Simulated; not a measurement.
# BiBa2, a composed functional: a self-consistent calculation at fixed positions

Program: an electronic-structure code (development build), plane waves with its own PAW datasets. The cell is a known structure type with other elements put in, then strained and with its atoms displaced. It was generated, and needn't be a real material.

## Input

Lengths are in Å, energies in eV and positions fractional. Keys for the starting density, mixing and convergence are left out.

```yaml
crystal:
  lattice:
    - [0.043339, 4.413418, -0.014665]
    - [4.414834, 0.043339, 0.017731]
    - [2.197543, 2.254468, -7.72133]
  atoms:
    - { symbol: Bi, position: [0.976566, 0.005775, 0.993834] }
    - { symbol: Ba, position: [0.371538, 0.379421, 0.247031] }
    - { symbol: Ba, position: [0.641193, 0.627009, 0.734371] }
kpoints:
  mp_grid: { grid: [4, 4, 3], shift: [0.5, 0.0, 0.5] }
magnetization:
  spin_polarized: false
scf:
  occupations: { method: fermi_dirac }
  lower_state_search: "off"
hamiltonian:
  pseudopotentials: { kind: paw }
  xc: { exchange: { rpw86: 0.53, pbe: 0.47 }, correlation: pbesol }
basis:
  ecutwfc: 420
```

## Result

- Free energy: -24440.2233 eV per cell, -8146.7411 eV per atom (its zero depends on the PAW datasets)
- Energy extrapolated to zero smearing: -24440.1614 eV per cell
- Valence electrons: 35
- k-points at the start of the run: 24
- Spin: not polarised

Electrons near each atom are the smooth valence density's integral over a sphere (radii in Å: Bi 1.40, Ba 1.40). The spheres may overlap, only waves up to 11 Å⁻¹ are summed, and the values aren't ionic charges.

| Atom | Electrons |
|---|---|
| Bi 1 | 12.94 |
| Ba 2 | 7.34 |
| Ba 3 | 7.33 |

Long-wave Fourier components of the smooth valence density, as its integral over the cell times exp(-iG·r), in electrons:

| h k l | d, Å | Re | Im |
|---|---|---|---|
| 0 0 1 | 7.723 | 13.0 | 0.49 |
| 0 1 0 | 4.253 | 2.97 | -0.24 |
| 1 0 1 | 4.251 | 2.66 | 1.85 |
| 1 0 0 | 4.235 | 3.39 | 1.87 |
| 0 1 1 | 4.235 | 3.41 | -0.25 |
| 0 0 2 | 3.861 | 0.24 | -0.37 |
| 0 1 -1 | 3.365 | 14.8 | -1.14 |
| 1 0 2 | 3.362 | 14.5 | 2.44 |
| 1 0 -1 | 3.339 | 15.0 | 0.35 |
| 0 1 2 | 3.337 | 15.0 | 0.96 |
| 1 1 1 | 3.152 | 15.7 | 1.23 |
| 1 -1 0 | 3.091 | 15.2 | 1.35 |
| 1 1 0 | 2.919 | 7.13 | 0.87 |
| 1 1 2 | 2.917 | 7.22 | 1.41 |

This state isn't known to be the ground state.
